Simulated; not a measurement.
# Cr2P2O7, a composed functional: a self-consistent calculation at fixed positions

Program: an electronic-structure code (development build), plane waves with its own PAW datasets. The cell is a known structure type with other elements put in, at an estimated volume. It was generated, and needn't be a real material.

## Input

Lengths are in Å, energies in eV and positions fractional. Keys for the starting density, mixing and convergence are left out.

```yaml
crystal:
  lattice:
    - [-4.63424764, 0.0, 0.0]
    - [-0.74130517, -4.36688786, 3.31913182]
    - [-0.74130517, 4.36688786, 3.31913182]
  atoms:
    - { symbol: Cr, position: [0.5, 0.3074, 0.6926], spin: 3.0 }
    - { symbol: Cr, position: [0.5, 0.6926, 0.3074], spin: 3.0 }
    - { symbol: P, position: [0.088, 0.213, 0.213], spin: 0.0 }
    - { symbol: P, position: [0.912, 0.787, 0.787], spin: 0.0 }
    - { symbol: O, position: [0.786, 0.369, 0.369], spin: 0.0 }
    - { symbol: O, position: [0.214, 0.631, 0.631], spin: 0.0 }
    - { symbol: O, position: [0.272, 0.077, 0.373], spin: 0.0 }
    - { symbol: O, position: [0.728, 0.627, 0.923], spin: 0.0 }
    - { symbol: O, position: [0.728, 0.923, 0.627], spin: 0.0 }
    - { symbol: O, position: [0.272, 0.373, 0.077], spin: 0.0 }
    - { symbol: O, position: [0.0, 0.0, 0.0], spin: 0.0 }
kpoints:
  mp_grid: { grid: [4, 4, 4], shift: [0.0, 0.5, 0.5] }
magnetization:
  spin_polarized: true
scf:
  occupations: { method: fermi_dirac, width: 0.0845 }
hamiltonian:
  pseudopotentials: { kind: paw }
  xc:
    exchange: { pbe: { weight: 1.0, kappa: 0.794, mu: 0.2307 } }
    correlation: { pbesol: 1.0 }
basis:
  ecutwfc: 420
```

## Result

- Free energy: -12280.7387 eV per cell, -1116.4308 eV per atom (its zero depends on the PAW datasets)
- Energy extrapolated to zero smearing: -12280.6938 eV per cell
- Valence electrons: 80
- k-points at the start of the run: 22
- Spin: collinear
- Total spin moment of the cell: about 8.0 μB

Electrons near each atom are the smooth valence density's integral over a sphere (radii in Å: Cr 1.40, P 1.39, O 0.95). The spheres may overlap, only waves up to 11 Å⁻¹ are summed, and the values aren't ionic charges. The spin moments are the program's own, from other spheres that don't overlap.

| Atom | Electrons | Spin moment, μB |
|---|---|---|
| Cr 1 | 12.92 | 3.27 |
| Cr 2 | 12.92 | 3.27 |
| P 3 | 9.10 | 0.01 |
| P 4 | 9.10 | 0.01 |
| O 5 | 5.87 | 0.00 |
| O 6 | 5.87 | 0.00 |
| O 7 | 5.85 | 0.01 |
| O 8 | 5.85 | 0.01 |
| O 9 | 5.85 | 0.01 |
| O 10 | 5.85 | 0.01 |
| O 11 | 6.06 | 0.01 |

Long-wave Fourier components of the smooth valence density, as its integral over the cell times exp(-iG·r), in electrons:

| h k l | d, Å | Re | Im |
|---|---|---|---|
| 0 0 1 | 5.285 | -6.88 | 0.00 |
| 0 1 0 | 5.285 | -6.88 | 0.00 |
| 1 0 0 | 4.523 | -13.1 | 0.00 |
| 0 1 -1 | 4.367 | -1.59 | 0.00 |
| 1 0 1 | 3.775 | 4.55 | 0.00 |
| 1 1 0 | 3.775 | 4.55 | 0.00 |
| 0 1 1 | 3.319 | 2.31 | 0.00 |
| 1 0 -1 | 3.175 | 16.3 | 0.00 |
| 1 -1 0 | 3.175 | 16.3 | 0.00 |
| 1 1 -1 | 3.142 | 24.5 | 0.00 |
| 1 -1 1 | 3.142 | 24.5 | 0.00 |
| 1 1 1 | 3.007 | -29.2 | 0.00 |
| 0 1 -2 | 2.666 | 11.9 | 0.00 |
| 0 2 -1 | 2.666 | 11.9 | 0.00 |

This state isn't known to be the ground state.
